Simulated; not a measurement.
# O6CuV2, r2SCAN: a self-consistent calculation at fixed positions

Program: an electronic-structure code (development build), plane waves with its own PAW datasets. The cell is a known structure type with other elements put in, at an estimated volume. It was generated, and needn't be a real material.

## Input

Lengths are in Å, energies in eV and positions fractional. Keys for the starting density, mixing and convergence are left out.

```yaml
crystal:
  lattice:
    - [0.0, 3.47556, 0.0]
    - [4.554896, -1.73778, 0.0]
    - [2.380177, 0.0, -6.026992]
  atoms:
    - { symbol: O, position: [0.995, 0.94, 0.716] }
    - { symbol: O, position: [0.055, 0.06, 0.284] }
    - { symbol: O, position: [0.703, 0.384, 0.432] }
    - { symbol: O, position: [0.319, 0.616, 0.568] }
    - { symbol: O, position: [0.703, 0.304, 0.891] }
    - { symbol: O, position: [0.399, 0.696, 0.109] }
    - { symbol: Cu, position: [0.0, 0.0, 0.0] }
    - { symbol: V, position: [0.826, 0.618, 0.653] }
    - { symbol: V, position: [0.208, 0.382, 0.347] }
kpoints:
  mp_grid: { grid: [6, 4, 3], shift: [0.0, 0.5, 0.5] }
magnetization:
  spin_polarized: true
  magnetic_field: 4.34
scf:
  occupations: { method: fermi_dirac, width: 0.0392 }
hamiltonian:
  pseudopotentials: { kind: paw }
  xc: r2scan
basis:
  ecutwfc: 500
```

## Result

- Free energy: -15880.0252 eV per cell, -1764.4472 eV per atom (its zero depends on the PAW datasets)
- Energy extrapolated to zero smearing: -15880.0252 eV per cell
- Valence electrons: 81
- k-points at the start of the run: 36
- Spin: collinear
- Total spin moment of the cell: about 1.0 μB

Electrons near each atom are the smooth valence density's integral over a sphere (radii in Å: O 0.95, Cu 1.40, V 1.40). The spheres may overlap, only waves up to 11 Å⁻¹ are summed, and the values aren't ionic charges. The spin moments are the program's own, from other spheres that don't overlap.

| Atom | Electrons | Spin moment, μB |
|---|---|---|
| O 1 | 5.77 | 0.06 |
| O 2 | 5.77 | 0.06 |
| O 3 | 5.84 | 0.01 |
| O 4 | 5.84 | 0.01 |
| O 5 | 5.73 | 0.07 |
| O 6 | 5.73 | 0.07 |
| Cu 7 | 18.65 | 0.69 |
| V 8 | 14.54 | -0.01 |
| V 9 | 14.54 | -0.01 |

Long-wave Fourier components of the smooth valence density, as its integral over the cell times exp(-iG·r), in electrons:

| h k l | d, Å | Re | Im |
|---|---|---|---|
| 0 0 1 | 6.027 | 0.72 | 0.00 |
| 0 1 1 | 4.285 | 15.5 | 0.00 |
| 0 1 0 | 4.237 | 0.07 | 0.00 |
| 1 0 0 | 3.216 | 21.4 | -0.15 |
| 1 -1 0 | 3.216 | 21.4 | -0.15 |
| 0 1 2 | 3.039 | 30.6 | 0.00 |
| 1 0 1 | 3.017 | -6.57 | 4.54 |
| 1 -1 -1 | 3.017 | -6.57 | 4.54 |
| 0 0 2 | 3.014 | 8.23 | 0.00 |
| 0 1 -1 | 2.988 | 32.5 | 0.00 |
| 1 0 -1 | 2.686 | 21.9 | -1.05 |
| 1 -1 1 | 2.686 | 21.9 | -1.05 |
| 1 0 2 | 2.370 | 3.45 | 2.49 |
| 1 -1 -2 | 2.370 | 3.45 | 2.49 |

This state isn't known to be the ground state.
